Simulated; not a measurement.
# Pb, r2SCAN with spin-orbit coupling: a self-consistent calculation at fixed positions

Program: an electronic-structure code (development build), plane waves with its own PAW datasets. The cell is a known structure type with other elements put in, at an estimated volume. It was generated, and needn't be a real material.

## Input

Lengths are in Å, energies in eV and positions fractional. Keys for the starting density, mixing and convergence are left out.

```yaml
crystal:
  lattice:
    - [-2.1529, 2.1529, 1.772591]
    - [2.1529, -2.1529, 1.772591]
    - [2.1529, 2.1529, -1.772591]
  atoms:
    - { symbol: Pb, position: [0.0, 0.0, 0.0] }
kpoints:
  mp_grid: { grid: [7, 7, 6], shift: [0.5, 0.5, 0.5] }
magnetization:
  noncollinear: true
  spin_orbit: true
scf:
  occupations: { method: fermi_dirac }
hamiltonian:
  pseudopotentials: { kind: paw_fr }
  xc: r2scan
basis:
  ecutwfc: 500
```

## Result

- Free energy: -11887.4717 eV per cell, -11887.4717 eV per atom (its zero depends on the PAW datasets)
- Energy extrapolated to zero smearing: -11887.4609 eV per cell
- Valence electrons: 14
- k-points at the start of the run: 84
- Spin: spinor wavefunctions, with every site's spin moment under 0.01 μB

Electrons near each atom are the smooth valence density's integral over a sphere (radii in Å: Pb 1.40). The spheres may overlap, only waves up to 11 Å⁻¹ are summed, and the values aren't ionic charges.

| Atom | Electrons |
|---|---|
| Pb 1 | 11.98 |

Long-wave Fourier components of the smooth valence density, as its integral over the cell times exp(-iG·r), in electrons:

| h k l | d, Å | Re | Im |
|---|---|---|---|
| 0 0 1 | 3.045 | 7.59 | 0.00 |
| 1 -1 0 | 3.045 | 7.58 | 0.00 |
| 0 1 0 | 2.737 | 6.75 | 0.00 |
| 0 1 -1 | 2.737 | 6.74 | 0.00 |
| 1 0 0 | 2.737 | 6.75 | 0.00 |
| 1 0 -1 | 2.737 | 6.74 | 0.00 |
| 1 -1 1 | 2.153 | 4.82 | 0.00 |
| 1 -1 -1 | 2.153 | 4.82 | 0.00 |
| 1 1 -1 | 1.773 | 3.37 | 0.00 |
| 0 1 1 | 1.692 | 3.05 | 0.00 |
| 0 1 -2 | 1.692 | 3.05 | 0.00 |
| 1 0 1 | 1.692 | 3.05 | 0.00 |
| 1 0 -2 | 1.692 | 3.05 | 0.00 |
| 1 -2 0 | 1.692 | 3.05 | 0.00 |

This state isn't known to be the ground state.
